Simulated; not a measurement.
# KI, HSE06: a self-consistent calculation at fixed positions

Program: an electronic-structure code (development build), plane waves with its own PAW datasets. The cell is a known structure type with other elements put in, at an estimated volume. It was generated, and needn't be a real material.

## Input

Lengths are in Å, energies in eV and positions fractional. Keys for the starting density, mixing and convergence are left out.

```yaml
crystal:
  lattice:
    - [0.0, 3.636525, 3.636525]
    - [3.636525, 0.0, 3.636525]
    - [3.636525, 3.636525, 0.0]
  atoms:
    - { symbol: K, position: [0.0, 0.0, 0.0] }
    - { symbol: I, position: [0.5, 0.5, 0.5] }
kpoints:
  mp_grid: { grid: [3, 3, 3], shift: [0, 0, 0] }
magnetization:
  spin_polarized: false
scf:
  occupations: { method: cold, width: 0.0519 }
hamiltonian:
  pseudopotentials: { kind: paw }
  xc: hse06
basis:
  ecutwfc: 420
```

## Result

The hybrid ran on the mesh above. Its free energy and density were then corrected to a 4×4×4 mesh, by adding the change that a PBE run showed between the two meshes.

- Free energy: -9059.4220 eV per cell, -4529.7110 eV per atom (its zero depends on the PAW datasets)
- Valence electrons: 26
- k-points at the start of the run: 4
- Spin: not polarised

Electrons near each atom are the smooth valence density's integral over a sphere (radii in Å: K 1.40, I 1.40). The spheres may overlap, only waves up to 11 Å⁻¹ are summed, and the values aren't ionic charges.

| Atom | Electrons |
|---|---|
| K 1 | 7.80 |
| I 2 | 15.16 |

Long-wave Fourier components of the smooth valence density, as its integral over the cell times exp(-iG·r), in electrons:

| h k l | d, Å | Re | Im |
|---|---|---|---|
| 0 0 1 | 4.199 | -6.51 | 0.00 |
| 0 1 0 | 4.199 | -6.51 | 0.00 |
| 1 0 0 | 4.199 | -6.51 | 0.00 |
| 1 1 1 | 4.199 | -6.51 | 0.00 |
| 0 1 1 | 3.636 | 17.6 | 0.00 |
| 1 0 1 | 3.636 | 17.6 | 0.00 |
| 1 1 0 | 3.636 | 17.6 | 0.00 |
| 0 1 -1 | 2.571 | 13.0 | 0.00 |
| 1 0 -1 | 2.571 | 13.0 | 0.00 |
| 1 1 2 | 2.571 | 13.0 | 0.00 |
| 1 2 1 | 2.571 | 13.0 | 0.00 |
| 1 -1 0 | 2.571 | 13.0 | 0.00 |
| 2 1 1 | 2.571 | 13.0 | 0.00 |
| 1 1 -1 | 2.193 | -3.74 | 0.00 |

This state isn't known to be the ground state.
